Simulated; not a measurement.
# Ti2Sm2Ge2, PBE: a self-consistent calculation at fixed positions

Program: an electronic-structure code (development build), plane waves with its own PAW datasets. The cell is strained, with displaced atoms. It was generated, and needn't be a real material.

## Input

Lengths are in Å, energies in eV and positions fractional. Keys for the starting density, mixing and convergence are left out.

```yaml
crystal:
  lattice:
    - [4.193197, 0.039139, -0.066724]
    - [0.039139, 4.276448, -0.007263]
    - [-0.126883, -0.01381, 7.222505]
  atoms:
    - { symbol: Ti, position: [0.742169, 0.268266, 0.996732] }
    - { symbol: Ti, position: [0.232565, 0.762899, 0.998558] }
    - { symbol: Sm, position: [0.250622, 0.229949, 0.67331] }
    - { symbol: Sm, position: [0.730873, 0.736564, 0.333878] }
    - { symbol: Ge, position: [0.256943, 0.24867, 0.312808] }
    - { symbol: Ge, position: [0.755982, 0.747093, 0.714885] }
kpoints:
  mp_grid: { grid: [4, 4, 3], shift: [0.5, 0.0, 0.0] }
magnetization:
  spin_polarized: false
scf:
  occupations: { method: fermi_dirac }
  lower_state_search: "off"
hamiltonian:
  pseudopotentials: { kind: paw }
  xc: pbe
basis:
  ecutwfc: 420
```

## Result

- Free energy: -30071.5161 eV per cell, -5011.9194 eV per atom (its zero depends on the PAW datasets)
- Energy extrapolated to zero smearing: -30070.7228 eV per cell
- Valence electrons: 84
- k-points at the start of the run: 24
- Spin: not polarised

Electrons near each atom are the smooth valence density's integral over a sphere (radii in Å: Ti 1.40, Sm 1.40, Ge 1.40). The spheres may overlap, only waves up to 11 Å⁻¹ are summed, and the values aren't ionic charges.

| Atom | Electrons |
|---|---|
| Ti 1 | 10.73 |
| Ti 2 | 10.73 |
| Sm 3 | 13.87 |
| Sm 4 | 13.80 |
| Ge 5 | 13.09 |
| Ge 6 | 13.10 |

Long-wave Fourier components of the smooth valence density, as its integral over the cell times exp(-iG·r), in electrons:

| h k l | d, Å | Re | Im |
|---|---|---|---|
| 0 0 1 | 7.220 | 0.20 | 1.32 |
| 0 1 0 | 4.276 | 0.04 | 0.06 |
| 1 0 0 | 4.191 | -0.93 | -0.05 |
| 0 1 -1 | 3.684 | 1.98 | -0.22 |
| 1 0 -1 | 3.678 | 3.82 | -0.42 |
| 0 1 1 | 3.674 | -2.88 | 3.02 |
| 0 0 2 | 3.610 | -11.4 | 4.05 |
| 1 0 1 | 3.573 | -1.45 | 3.29 |
| 1 1 0 | 3.021 | -22.1 | -2.54 |
| 1 -1 0 | 2.966 | 22.1 | -4.37 |
| 1 1 -1 | 2.813 | 27.4 | 1.41 |
| 1 0 -2 | 2.781 | 3.86 | 0.03 |
| 1 -1 -1 | 2.764 | -27.7 | -2.17 |
| 0 1 -2 | 2.763 | 2.23 | 0.05 |

This state isn't known to be the ground state.
